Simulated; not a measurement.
# GdPbAu, PBE: a self-consistent calculation at fixed positions

Program: an electronic-structure code (development build), plane waves with its own PAW datasets. The cell is strained, with displaced atoms. It was generated, and needn't be a real material.

## Input

Lengths are in Å, energies in eV and positions fractional. Keys for the starting density, mixing and convergence are left out.

```yaml
crystal:
  lattice:
    - [-0.000859, 3.435763, 3.374609]
    - [3.447641, 0.016694, 3.357057]
    - [3.438298, 3.408867, 0.026037]
  atoms:
    - { symbol: Gd, position: [0.500852, 0.506646, 0.499451] }
    - { symbol: Pb, position: [0.998032, 0.999064, 0.007898] }
    - { symbol: Au, position: [0.234457, 0.246948, 0.268955] }
kpoints:
  mp_grid: { grid: [5, 5, 5], shift: [0.0, 0.0, 0.5] }
magnetization:
  spin_polarized: false
scf:
  occupations: { method: fermi_dirac }
  lower_state_search: "off"
hamiltonian:
  pseudopotentials: { kind: paw }
  xc: pbe
basis:
  ecutwfc: 420
```

## Result

- Free energy: -34382.7931 eV per cell, -11460.9310 eV per atom (its zero depends on the PAW datasets)
- Energy extrapolated to zero smearing: -34382.3574 eV per cell
- Valence electrons: 51
- k-points at the start of the run: 63
- Spin: not polarised

Electrons near each atom are the smooth valence density's integral over a sphere (radii in Å: Gd 1.40, Pb 1.40, Au 1.40). The spheres may overlap, only waves up to 11 Å⁻¹ are summed, and the values aren't ionic charges.

| Atom | Electrons |
|---|---|
| Gd 1 | 15.87 |
| Pb 2 | 12.14 |
| Au 3 | 17.99 |

Long-wave Fourier components of the smooth valence density, as its integral over the cell times exp(-iG·r), in electrons:

| h k l | d, Å | Re | Im |
|---|---|---|---|
| 1 0 0 | 3.947 | -1.86 | -14.0 |
| 1 1 1 | 3.946 | -3.22 | 14.5 |
| 0 1 0 | 3.919 | -2.96 | -13.6 |
| 0 0 1 | 3.905 | -4.95 | -14.6 |
| 0 1 1 | 3.443 | 7.23 | 0.47 |
| 1 0 1 | 3.414 | 7.12 | -0.06 |
| 1 1 0 | 3.353 | 7.07 | -1.88 |
| 1 -1 0 | 2.428 | 23.6 | 1.08 |
| 1 1 2 | 2.421 | 23.5 | -1.93 |
| 2 1 1 | 2.408 | 23.3 | 0.36 |
| 1 2 1 | 2.405 | 23.3 | -0.71 |
| 1 0 -1 | 2.399 | 23.1 | 2.25 |
| 0 1 -1 | 2.377 | 22.9 | 1.18 |
| 1 -1 -1 | 2.072 | -3.96 | 7.24 |

This state isn't known to be the ground state.
